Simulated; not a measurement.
# EuInAl4Si2, r2SCAN: a self-consistent calculation at fixed positions

Program: an electronic-structure code (development build), plane waves with its own PAW datasets. The cell is a known structure type with other elements put in, then strained and with its atoms displaced. It was generated, and needn't be a real material.

## Input

Lengths are in Å, energies in eV and positions fractional. Keys for the starting density, mixing and convergence are left out.

```yaml
crystal:
  lattice:
    - [4.41996, 0.002965, 0.05926]
    - [0.002965, 4.290113, -0.055682]
    - [0.116839, -0.109783, 8.725633]
  atoms:
    - { symbol: Eu, position: [0.99841, 0.005813, 0.49258] }
    - { symbol: In, position: [0.034956, 0.993176, 0.992272] }
    - { symbol: Al, position: [0.037026, 0.492229, 0.175196] }
    - { symbol: Al, position: [0.48707, 0.984252, 0.162027] }
    - { symbol: Al, position: [0.989971, 0.504496, 0.819523] }
    - { symbol: Al, position: [0.52311, 0.04022, 0.828964] }
    - { symbol: Si, position: [0.481929, 0.522594, 0.386985] }
    - { symbol: Si, position: [0.554134, 0.478595, 0.640222] }
kpoints:
  mp_grid: { grid: [4, 4, 2], shift: [0.0, 0.5, 0.0] }
magnetization:
  spin_polarized: false
scf:
  occupations: { method: gaussian, width: 0.1266 }
  lower_state_search: standard
hamiltonian:
  pseudopotentials: { kind: paw }
  xc: r2scan
basis:
  ecutwfc: 500
```

## Result

- Free energy: -17823.1919 eV per cell, -2227.8990 eV per atom (its zero depends on the PAW datasets)
- Energy extrapolated to zero smearing: -17823.1655 eV per cell
- Valence electrons: 50
- k-points at the start of the run: 16
- Spin: not polarised

Electrons near each atom are the smooth valence density's integral over a sphere (radii in Å: Eu 1.40, In 1.40, Al 1.40, Si 1.40). The spheres may overlap, only waves up to 11 Å⁻¹ are summed, and the values aren't ionic charges.

| Atom | Electrons |
|---|---|
| Eu 1 | 14.70 |
| In 2 | 11.97 |
| Al 3 | 1.98 |
| Al 4 | 2.00 |
| Al 5 | 2.09 |
| Al 6 | 2.10 |
| Si 7 | 3.34 |
| Si 8 | 3.46 |

Long-wave Fourier components of the smooth valence density, as its integral over the cell times exp(-iG·r), in electrons:

| h k l | d, Å | Re | Im |
|---|---|---|---|
| 0 0 1 | 8.721 | -3.75 | 0.37 |
| 1 0 0 | 4.419 | 17.8 | -1.66 |
| 0 0 2 | 4.361 | 19.1 | 2.03 |
| 0 1 0 | 4.289 | 17.7 | -0.26 |
| 1 0 1 | 3.985 | -1.38 | -2.72 |
| 1 0 -1 | 3.900 | 0.83 | -2.20 |
| 0 1 -1 | 3.888 | -0.31 | 1.05 |
| 0 1 1 | 3.810 | 0.87 | 0.35 |
| 1 0 2 | 3.146 | 18.0 | -0.06 |
| 0 1 -2 | 3.098 | 18.0 | -1.56 |
| 1 1 0 | 3.080 | 17.7 | -1.71 |
| 1 -1 0 | 3.075 | 17.3 | -1.76 |
| 1 0 -2 | 3.063 | 16.7 | -3.25 |
| 0 1 2 | 3.019 | 17.2 | 1.73 |

This state isn't known to be the ground state.
